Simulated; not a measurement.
# ReO6Ba2Ca, PBE with spin-orbit coupling: a self-consistent calculation at fixed positions

Program: an electronic-structure code (development build), plane waves with its own PAW datasets. The cell matches entry 1529017 of the Crystallography Open Database, at 0.986 times its volume per atom.

## Input

Lengths are in Å, energies in eV and positions fractional. Keys for the starting density, mixing and convergence are left out.

```yaml
crystal:
  lattice:
    - [0.0, 4.165647, 4.165647]
    - [4.165647, 0.0, 4.165647]
    - [4.165647, 4.165647, 0.0]
  atoms:
    - { symbol: Re, position: [0.0, 0.0, 0.0] }
    - { symbol: O, position: [0.767, 0.233, 0.233] }
    - { symbol: O, position: [0.233, 0.767, 0.233] }
    - { symbol: O, position: [0.233, 0.767, 0.767] }
    - { symbol: O, position: [0.767, 0.233, 0.767] }
    - { symbol: O, position: [0.233, 0.233, 0.767] }
    - { symbol: O, position: [0.767, 0.767, 0.233] }
    - { symbol: Ba, position: [0.25, 0.25, 0.25] }
    - { symbol: Ba, position: [0.75, 0.75, 0.75] }
    - { symbol: Ca, position: [0.5, 0.5, 0.5] }
kpoints:
  mp_grid: { grid: [4, 4, 4], shift: [0.0, 0.0, 0.0] }
magnetization:
  noncollinear: true
  spin_orbit: true
scf:
  occupations: { method: fermi_dirac }
hamiltonian:
  pseudopotentials: { kind: paw_fr }
  xc: pbe
basis:
  ecutwfc: 420
```

## Result

- Free energy: -28035.5561 eV per cell, -2803.5556 eV per atom (its zero depends on the PAW datasets)
- Energy extrapolated to zero smearing: -28035.4855 eV per cell
- Valence electrons: 81
- k-points at the start of the run: 8
- Spin: spinor wavefunctions, with every site's spin moment under 0.01 μB

Electrons near each atom are the smooth valence density's integral over a sphere (radii in Å: Re 1.40, O 0.95, Ba 1.40, Ca 1.40). The spheres may overlap, only waves up to 11 Å⁻¹ are summed, and the values aren't ionic charges.

| Atom | Electrons |
|---|---|
| Re 1 | 14.50 |
| O 2 | 5.71 |
| O 3 | 5.71 |
| O 4 | 5.71 |
| O 5 | 5.71 |
| O 6 | 5.71 |
| O 7 | 5.71 |
| Ba 8 | 7.37 |
| Ba 9 | 7.37 |
| Ca 10 | 8.95 |

Long-wave Fourier components of the smooth valence density, as the integral over the cell of the density times exp(-iG·r), in electrons:

| h k l | d, Å | Re | Im |
|---|---|---|---|
| 0 0 1 | 4.810 | 7.12 | 0.00 |
| 0 1 0 | 4.810 | 7.12 | 0.00 |
| 1 0 0 | 4.810 | 7.12 | 0.00 |
| 1 1 1 | 4.810 | 7.12 | 0.00 |
| 0 1 1 | 4.166 | 17.4 | 0.00 |
| 1 0 1 | 4.166 | 17.4 | 0.00 |
| 1 1 0 | 4.166 | 17.4 | 0.00 |
| 0 1 -1 | 2.946 | 11.5 | 0.00 |
| 1 0 -1 | 2.946 | 11.5 | 0.00 |
| 1 1 2 | 2.946 | 11.5 | 0.00 |
| 1 2 1 | 2.946 | 11.5 | 0.00 |
| 1 -1 0 | 2.946 | 11.5 | 0.00 |
| 2 1 1 | 2.946 | 11.5 | 0.00 |
| 0 1 2 | 2.512 | 0.85 | 0.00 |

This state isn't known to be the ground state.
